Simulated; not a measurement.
# Sc2Cd6, r2SCAN: a self-consistent calculation at fixed positions

Program: an electronic-structure code (development build), plane waves with its own PAW datasets. The cell is disordered. It was generated, and needn't be a real material.

## Input

Lengths are in Å, energies in eV and positions fractional. Keys for the starting density, mixing and convergence are left out.

```yaml
crystal:
  lattice:
    - [5.482684, -1.014554, 0.35825]
    - [0.691463, 4.741868, -0.105475]
    - [0.134088, -1.045799, 7.004686]
  atoms:
    - { symbol: Sc, position: [0.282844, 0.320007, 0.447246] }
    - { symbol: Sc, position: [0.38122, 0.926922, 0.991872] }
    - { symbol: Cd, position: [0.663881, 0.313298, 0.76175] }
    - { symbol: Cd, position: [0.071026, 0.853243, 0.652413] }
    - { symbol: Cd, position: [0.134461, 0.382545, 0.86891] }
    - { symbol: Cd, position: [0.841535, 0.375172, 0.261095] }
    - { symbol: Cd, position: [0.647708, 0.889215, 0.440037] }
    - { symbol: Cd, position: [0.86531, 0.8301, 0.060271] }
kpoints:
  mp_grid: { grid: [3, 4, 3], shift: [0.5, 0.5, 0.0] }
magnetization:
  spin_polarized: false
scf:
  occupations: { method: gaussian, width: 0.0239 }
  lower_state_search: "off"
hamiltonian:
  pseudopotentials: { kind: paw }
  xc: r2scan
basis:
  ecutwfc: 500
```

## Result

- Free energy: -53889.3363 eV per cell, -6736.1670 eV per atom (its zero depends on the PAW datasets)
- Energy extrapolated to zero smearing: -53889.3359 eV per cell
- Valence electrons: 142
- k-points at the start of the run: 18
- Spin: not polarised

Electrons near each atom are the smooth valence density's integral over a sphere (radii in Å: Sc 1.40, Cd 1.40). The spheres may overlap, only waves up to 11 Å⁻¹ are summed, and the values aren't ionic charges.

| Atom | Electrons |
|---|---|
| Sc 1 | 9.35 |
| Sc 2 | 9.38 |
| Cd 3 | 18.77 |
| Cd 4 | 18.85 |
| Cd 5 | 18.96 |
| Cd 6 | 18.83 |
| Cd 7 | 18.84 |
| Cd 8 | 18.94 |

Long-wave Fourier components of the smooth valence density, as its integral over the cell times exp(-iG·r), in electrons:

| h k l | d, Å | Re | Im |
|---|---|---|---|
| 0 0 1 | 6.949 | 2.47 | 12.3 |
| 1 0 0 | 5.553 | 20.7 | 21.4 |
| 0 1 0 | 4.726 | 4.30 | -3.65 |
| 1 0 1 | 4.576 | 34.5 | -0.38 |
| 0 1 -1 | 4.240 | -14.9 | 0.28 |
| 1 0 -1 | 4.134 | -8.87 | -5.45 |
| 0 1 1 | 3.643 | -0.15 | -3.02 |
| 1 -1 0 | 3.639 | -4.85 | -3.69 |
| 1 1 0 | 3.561 | -11.4 | 11.1 |
| 1 -1 1 | 3.514 | 13.0 | -2.43 |
| 0 0 2 | 3.474 | -1.33 | 9.99 |
| 1 1 -1 | 3.243 | 9.60 | -21.5 |
| 1 1 1 | 3.100 | -18.9 | 16.9 |
| 1 0 2 | 3.093 | -5.24 | -29.8 |

This state isn't known to be the ground state.
